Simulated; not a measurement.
# Rb2B2H8, a composed functional: a self-consistent calculation at fixed positions

Program: an electronic-structure code (development build), plane waves with its own PAW datasets. The cell matches entry 4315655 of the Crystallography Open Database, at 0.982 times its volume per atom.

## Input

Lengths are in Å, energies in eV and positions fractional. Keys for the starting density, mixing and convergence are left out.

```yaml
crystal:
  lattice:
    - [0.0, 4.975613, 0.0]
    - [4.975613, 0.0, 0.0]
    - [2.487806, 2.487806, -3.88456]
  atoms:
    - { symbol: Rb, position: [0.2329, 0.2329, 0.5342] }
    - { symbol: Rb, position: [0.7671, 0.7671, 0.4658] }
    - { symbol: B, position: [0.5, 0.0, 0.0] }
    - { symbol: B, position: [0.0, 0.5, 0.0] }
    - { symbol: H, position: [0.4551, 0.2043, 0.8406] }
    - { symbol: H, position: [0.7957, 0.2957, 0.1594] }
    - { symbol: H, position: [0.7043, 0.9551, 0.8406] }
    - { symbol: H, position: [0.0449, 0.5449, 0.1594] }
    - { symbol: H, position: [0.5449, 0.0449, 0.1594] }
    - { symbol: H, position: [0.2043, 0.4551, 0.8406] }
    - { symbol: H, position: [0.2957, 0.7957, 0.1594] }
    - { symbol: H, position: [0.9551, 0.7043, 0.8406] }
kpoints:
  mp_grid: { grid: [4, 4, 5], shift: [0.0, 0.0, 0.5] }
magnetization:
  spin_polarized: false
scf:
  occupations: { method: fermi_dirac }
  lower_state_search: "off"
hamiltonian:
  pseudopotentials: { kind: paw }
  xc: { exchange: rpbe, correlation: pbe }
basis:
  ecutwfc: 420
```

## Result

- Free energy: -6988.3778 eV per cell, -582.3648 eV per atom (its zero depends on the PAW datasets)
- Energy extrapolated to zero smearing: -6988.3778 eV per cell
- Valence electrons: 32
- k-points at the start of the run: 27
- Spin: not polarised

Electrons near each atom are the smooth valence density's integral over a sphere (radii in Å: Rb 1.40, B 1.15, H 0.66). The spheres may overlap, only waves up to 11 Å⁻¹ are summed, and the values aren't ionic charges.

| Atom | Electrons |
|---|---|
| Rb 1 | 7.60 |
| Rb 2 | 7.60 |
| B 3 | 4.39 |
| B 4 | 4.39 |
| H 5 | 0.93 |
| H 6 | 0.93 |
| H 7 | 0.93 |
| H 8 | 0.93 |
| H 9 | 0.93 |
| H 10 | 0.93 |
| H 11 | 0.93 |
| H 12 | 0.93 |

Long-wave Fourier components of the smooth valence density, as its integral over the cell times exp(-iG·r), in electrons:

| h k l | d, Å | Re | Im |
|---|---|---|---|
| 0 1 0 | 4.190 | 1.24 | 0.00 |
| 0 1 1 | 4.190 | 1.24 | 0.00 |
| 1 0 0 | 4.190 | 1.24 | 0.00 |
| 1 0 1 | 4.190 | 1.24 | 0.00 |
| 0 0 1 | 3.885 | -2.93 | 0.00 |
| 1 1 1 | 3.518 | 2.96 | 0.00 |
| 1 -1 0 | 3.518 | 2.96 | 0.00 |
| 1 -1 1 | 2.608 | -10.6 | 2.26 |
| 1 -1 -1 | 2.608 | -10.6 | -2.26 |
| 1 1 0 | 2.608 | -10.6 | 2.26 |
| 1 1 2 | 2.608 | -10.6 | -2.26 |
| 0 2 1 | 2.488 | 8.66 | 0.00 |
| 2 0 1 | 2.488 | 8.66 | 0.00 |
| 0 1 2 | 2.297 | -1.68 | 0.00 |

This state isn't known to be the ground state.
